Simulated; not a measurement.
# Mo10B4Si2, a composed functional: a self-consistent calculation at fixed positions

Program: an electronic-structure code (development build), plane waves with its own PAW datasets. The cell is strained, with displaced atoms. It was generated, and needn't be a real material.

## Input

Lengths are in Å, energies in eV and positions fractional. Keys for the starting density, mixing and convergence are left out.

```yaml
crystal:
  lattice:
    - [-0.040664, 6.012357, -0.014532]
    - [5.956048, -0.040664, -0.010056]
    - [2.966936, 2.999205, -5.506882]
  atoms:
    - { symbol: Mo, position: [0.77758, 0.280447, 0.714077] }
    - { symbol: Mo, position: [0.327735, 0.507478, 0.69677] }
    - { symbol: Mo, position: [0.494853, 0.988649, 0.733397] }
    - { symbol: Mo, position: [0.955753, 0.802187, 0.749408] }
    - { symbol: Mo, position: [0.716482, 0.52759, 0.305329] }
    - { symbol: Mo, position: [0.164361, 0.664985, 0.304467] }
    - { symbol: Mo, position: [0.048406, 0.190754, 0.263166] }
    - { symbol: Mo, position: [0.53103, 0.024041, 0.288561] }
    - { symbol: Mo, position: [0.007558, 0.002115, 0.996501] }
    - { symbol: Mo, position: [0.503733, 0.514614, 0.992539] }
    - { symbol: B, position: [0.86372, 0.370929, 0.002711] }
    - { symbol: B, position: [0.34628, 0.126083, 0.011396] }
    - { symbol: B, position: [0.166655, 0.612133, 0.992081] }
    - { symbol: B, position: [0.610956, 0.899142, 0.98574] }
    - { symbol: Si, position: [0.243197, 0.264508, 0.506196] }
    - { symbol: Si, position: [0.769898, 0.754444, 0.479553] }
kpoints:
  mp_grid: { grid: [4, 4, 4], shift: [0.0, 0.0, 0.5] }
magnetization:
  spin_polarized: false
scf:
  occupations: { method: gaussian, width: 0.0946 }
  lower_state_search: "off"
hamiltonian:
  pseudopotentials: { kind: paw }
  xc: { exchange: rpw86, correlation: pbe }
basis:
  ecutwfc: 420
```

## Result

- Free energy: -51899.2889 eV per cell, -3243.7056 eV per atom (its zero depends on the PAW datasets)
- Energy extrapolated to zero smearing: -51899.2708 eV per cell
- Valence electrons: 160
- k-points at the start of the run: 32
- Spin: not polarised

Electrons near each atom are the smooth valence density's integral over a sphere (radii in Å: Mo 1.40, B 1.15, Si 1.40). The spheres may overlap, only waves up to 11 Å⁻¹ are summed, and the values aren't ionic charges.

| Atom | Electrons |
|---|---|
| Mo 1 | 13.26 |
| Mo 2 | 12.99 |
| Mo 3 | 13.30 |
| Mo 4 | 12.97 |
| Mo 5 | 13.02 |
| Mo 6 | 13.08 |
| Mo 7 | 13.11 |
| Mo 8 | 12.83 |
| Mo 9 | 13.20 |
| Mo 10 | 13.25 |
| B 11 | 3.02 |
| B 12 | 3.32 |
| B 13 | 3.25 |
| B 14 | 3.39 |
| Si 15 | 4.15 |
| Si 16 | 4.58 |

Long-wave Fourier components of the smooth valence density, as its integral over the cell times exp(-iG·r), in electrons:

| h k l | d, Å | Re | Im |
|---|---|---|---|
| 0 0 1 | 5.495 | 7.88 | 1.41 |
| 1 0 1 | 5.285 | -1.69 | -8.01 |
| 1 0 0 | 5.263 | -0.64 | 3.11 |
| 0 1 1 | 5.244 | 3.83 | 2.71 |
| 0 1 0 | 5.229 | -0.13 | 0.85 |
| 1 -1 0 | 4.260 | 0.16 | 0.98 |
| 1 1 1 | 4.202 | -3.14 | 5.19 |
| 1 -1 1 | 3.368 | 14.8 | 0.05 |
| 1 -1 -1 | 3.365 | 17.4 | 0.54 |
| 1 1 2 | 3.348 | 15.6 | -10.2 |
| 1 1 0 | 3.329 | 12.6 | 3.95 |
| 1 0 2 | 3.135 | -3.36 | -1.89 |
| 0 1 2 | 3.125 | -11.0 | 1.09 |
| 1 0 -1 | 3.121 | 4.56 | 4.53 |

This state isn't known to be the ground state.
